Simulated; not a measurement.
# GdN, HSE06: a self-consistent calculation at fixed positions

Program: an electronic-structure code (development build), plane waves with its own PAW datasets. The cell is a known structure type with other elements put in, then strained and with its atoms displaced. It was generated, and needn't be a real material.

## Input

Lengths are in Å, energies in eV and positions fractional. Keys for the starting density, mixing and convergence are left out.

```yaml
crystal:
  lattice:
    - [-0.007374, 2.45061, 2.467268]
    - [2.557431, -0.022415, 2.482309]
    - [2.512381, 2.420601, 0.022635]
  atoms:
    - { symbol: Gd, position: [0.075573, 0.909716, 0.000921], spin: 7.0 }
    - { symbol: "N", position: [0.530277, 0.44328, 0.517597] }
kpoints:
  mp_grid: { grid: [4, 4, 4], shift: [0, 0, 0] }
magnetization:
  spin_polarized: true
scf:
  occupations: { method: fermi_dirac }
hamiltonian:
  pseudopotentials: { kind: paw }
  xc: hse06
basis:
  ecutwfc: 420
```

## Result

The hybrid ran on the mesh above. Its free energy and density were then corrected to a 6×6×6 mesh, by adding the change that a PBE run showed between the two meshes.

- Free energy: -9721.9445 eV per cell, -4860.9722 eV per atom (its zero depends on the PAW datasets)
- Valence electrons: 23
- k-points at the start of the run: 36
- Spin: collinear
- Total spin moment of the cell: about 7.0 μB

Electrons near each atom are the smooth valence density's integral over a sphere (radii in Å: Gd 1.40, N 1.02). The spheres may overlap, only waves up to 11 Å⁻¹ are summed, and the values aren't ionic charges. The spin moments are the program's own, from other spheres that don't overlap.

| Atom | Electrons | Spin moment, μB |
|---|---|---|
| Gd 1 | 15.81 | 6.91 |
| N 2 | 4.86 | -0.12 |

Long-wave Fourier components of the smooth valence density, as its integral over the cell times exp(-iG·r), in electrons:

| h k l | d, Å | Re | Im |
|---|---|---|---|
| 0 1 0 | 2.897 | 5.29 | 4.24 |
| 1 0 0 | 2.874 | 5.57 | -3.96 |
| 1 1 1 | 2.863 | 6.57 | 0.68 |
| 0 0 1 | 2.829 | 6.56 | 0.32 |
| 0 1 1 | 2.538 | 10.5 | 5.44 |
| 1 1 0 | 2.463 | 11.4 | 1.28 |
| 1 0 1 | 2.446 | 10.3 | -4.77 |
| 1 2 1 | 1.781 | 5.64 | 3.85 |
| 1 -1 0 | 1.780 | 4.01 | -5.38 |
| 1 0 -1 | 1.754 | 6.09 | -2.45 |
| 1 1 2 | 1.743 | 6.53 | 0.34 |
| 2 1 1 | 1.739 | 6.13 | -2.11 |
| 0 1 -1 | 1.733 | 5.51 | 3.37 |
| 0 2 1 | 1.536 | 0.79 | 2.91 |

This state isn't known to be the ground state.
